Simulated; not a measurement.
# Mo2Cd2Br2S4, a composed functional +U: a self-consistent calculation at fixed positions

Program: an electronic-structure code (development build), plane waves with its own PAW datasets. The cell is a known structure type with other elements put in, at an estimated volume. It was generated, and needn't be a real material.

## Input

Lengths are in Å, energies in eV and positions fractional. Keys for the starting density, mixing and convergence are left out.

```yaml
crystal:
  lattice:
    - [0.0, 3.754873, 0.0]
    - [6.179159, -1.877437, 0.0]
    - [0.178765, 0.0, -9.226414]
  atoms:
    - { symbol: Mo, position: [0.28673, 0.57346, 0.31185] }
    - { symbol: Mo, position: [0.71327, 0.42654, 0.68815] }
    - { symbol: Cd, position: [0.0, 0.0, 0.0] }
    - { symbol: Cd, position: [0.0, 0.0, 0.5] }
    - { symbol: Br, position: [0.36487, 0.72974, 0.92411] }
    - { symbol: Br, position: [0.63513, 0.27026, 0.07589] }
    - { symbol: S, position: [0.35424, 0.70848, 0.54971] }
    - { symbol: S, position: [0.64576, 0.29152, 0.45029] }
    - { symbol: S, position: [0.91539, 0.83078, 0.25877] }
    - { symbol: S, position: [0.08461, 0.16922, 0.74123] }
kpoints:
  mp_grid: { grid: [5, 3, 2], shift: [0.0, 0.0, 0.5] }
magnetization:
  spin_polarized: false
scf:
  occupations: { method: fermi_dirac }
  lower_state_search: "off"
hamiltonian:
  pseudopotentials: { kind: paw }
  xc:
    exchange: { pbe: { weight: 1.0, kappa: 0.555, mu: 0.1291 } }
    correlation: pbesol
  hubbard: { projectors: atomic, sites: [{ species: Mo, l: d, u_eff: 1.19 }] }
basis:
  ecutwfc: 420
```

## Result

- Free energy: -35185.0886 eV per cell, -3518.5089 eV per atom (its zero depends on the PAW datasets)
- Energy extrapolated to zero smearing: -35184.8974 eV per cell
- Valence electrons: 106
- k-points at the start of the run: 15
- Spin: not polarised

Electrons near each atom are the smooth valence density's integral over a sphere (radii in Å: Mo 1.40, Cd 1.40, Br 1.40, S 1.32). The spheres may overlap, only waves up to 11 Å⁻¹ are summed, and the values aren't ionic charges.

| Atom | Electrons |
|---|---|
| Mo 1 | 12.39 |
| Mo 2 | 12.39 |
| Cd 3 | 18.85 |
| Cd 4 | 18.89 |
| Br 5 | 6.10 |
| Br 6 | 6.10 |
| S 7 | 5.35 |
| S 8 | 5.35 |
| S 9 | 5.39 |
| S 10 | 5.39 |

Eigenvalues of the Hubbard occupation matrices (for one spin):

- Mo 1 4d: 0.55 0.59 0.61 0.64 0.68
- Mo 2 4d: 0.55 0.59 0.61 0.64 0.68

Long-wave Fourier components of the smooth valence density, as its integral over the cell times exp(-iG·r), in electrons:

| h k l | d, Å | Re | Im |
|---|---|---|---|
| 0 0 1 | 9.226 | -9.60 | 0.00 |
| 0 1 0 | 6.178 | 15.4 | 0.00 |
| 0 1 1 | 5.180 | 18.1 | 0.00 |
| 0 1 -1 | 5.088 | -1.38 | 0.00 |
| 0 0 2 | 4.613 | 22.1 | 0.00 |
| 0 1 2 | 3.731 | 27.6 | 0.00 |
| 0 1 -2 | 3.663 | 45.0 | 0.00 |
| 1 0 0 | 3.593 | 22.3 | 0.00 |
| 1 -1 0 | 3.593 | 22.3 | 0.00 |
| 1 0 1 | 3.354 | -7.55 | 0.00 |
| 1 -1 -1 | 3.354 | -7.55 | 0.00 |
| 1 0 -1 | 3.341 | 8.96 | 0.00 |
| 1 -1 1 | 3.341 | 8.96 | 0.00 |
| 0 2 0 | 3.089 | 23.2 | 0.00 |

This state isn't known to be the ground state.
